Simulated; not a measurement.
# Fe3Ga, r2SCAN: a self-consistent calculation at fixed positions

Program: an electronic-structure code (development build), plane waves with its own PAW datasets. The cell is strained, with displaced atoms. It was generated, and needn't be a real material.

## Input

Lengths are in Å, energies in eV and positions fractional. Keys for the starting density, mixing and convergence are left out.

```yaml
crystal:
  lattice:
    - [3.601498, -0.054368, 0.006062]
    - [-0.054368, 3.558994, -0.046025]
    - [0.006062, -0.046025, 3.65461]
  atoms:
    - { symbol: Fe, position: [0.993172, 0.526168, 0.466005], spin: 4.0 }
    - { symbol: Fe, position: [0.493898, 0.013909, 0.483727], spin: 4.0 }
    - { symbol: Fe, position: [0.515903, 0.496909, 0.007516], spin: 4.0 }
    - { symbol: Ga, position: [0.047425, 0.972736, 0.950891] }
kpoints:
  mp_grid: { grid: [5, 5, 5], shift: [0.5, 0.5, 0.5] }
magnetization:
  spin_polarized: true
  magnetic_field: -43.69
scf:
  occupations: { method: fermi_dirac }
hamiltonian:
  pseudopotentials: { kind: paw }
  xc: r2scan
basis:
  ecutwfc: 500
```

## Result

- Free energy: -17248.0159 eV per cell, -4312.0040 eV per atom (its zero depends on the PAW datasets)
- Energy extrapolated to zero smearing: -17247.9913 eV per cell
- Valence electrons: 61
- k-points at the start of the run: 63
- Spin: collinear
- Total spin moment of the cell: about -7.1 μB

Electrons near each atom are the smooth valence density's integral over a sphere (radii in Å: Fe 1.40, Ga 1.40). The spheres may overlap, only waves up to 11 Å⁻¹ are summed, and the values aren't ionic charges. The spin moments are the program's own, from other spheres that don't overlap.

| Atom | Electrons | Spin moment, μB |
|---|---|---|
| Fe 1 | 16.04 | -2.51 |
| Fe 2 | 16.03 | -2.51 |
| Fe 3 | 16.02 | -2.51 |
| Ga 4 | 12.70 | 0.12 |

Long-wave Fourier components of the smooth valence density, as its integral over the cell times exp(-iG·r), in electrons:

| h k l | d, Å | Re | Im |
|---|---|---|---|
| 0 0 1 | 3.654 | -2.78 | -1.52 |
| 1 0 0 | 3.600 | -3.00 | -1.63 |
| 0 1 0 | 3.557 | -2.63 | 2.43 |
| 0 1 -1 | 2.582 | -2.64 | -3.75 |
| 1 -1 0 | 2.570 | -2.68 | -8.48 |
| 1 0 1 | 2.568 | -1.66 | 0.44 |
| 1 0 -1 | 2.561 | -3.36 | -3.09 |
| 0 1 1 | 2.517 | -2.92 | 4.43 |
| 1 1 0 | 2.493 | -1.97 | -0.12 |
| 1 -1 1 | 2.122 | 32.6 | 3.00 |
| 1 -1 -1 | 2.082 | 31.1 | -5.48 |
| 1 1 -1 | 2.075 | 31.8 | -7.45 |
| 1 1 1 | 2.044 | 32.4 | 1.43 |
| 0 0 2 | 1.827 | 27.2 | 7.70 |

This state isn't known to be the ground state.
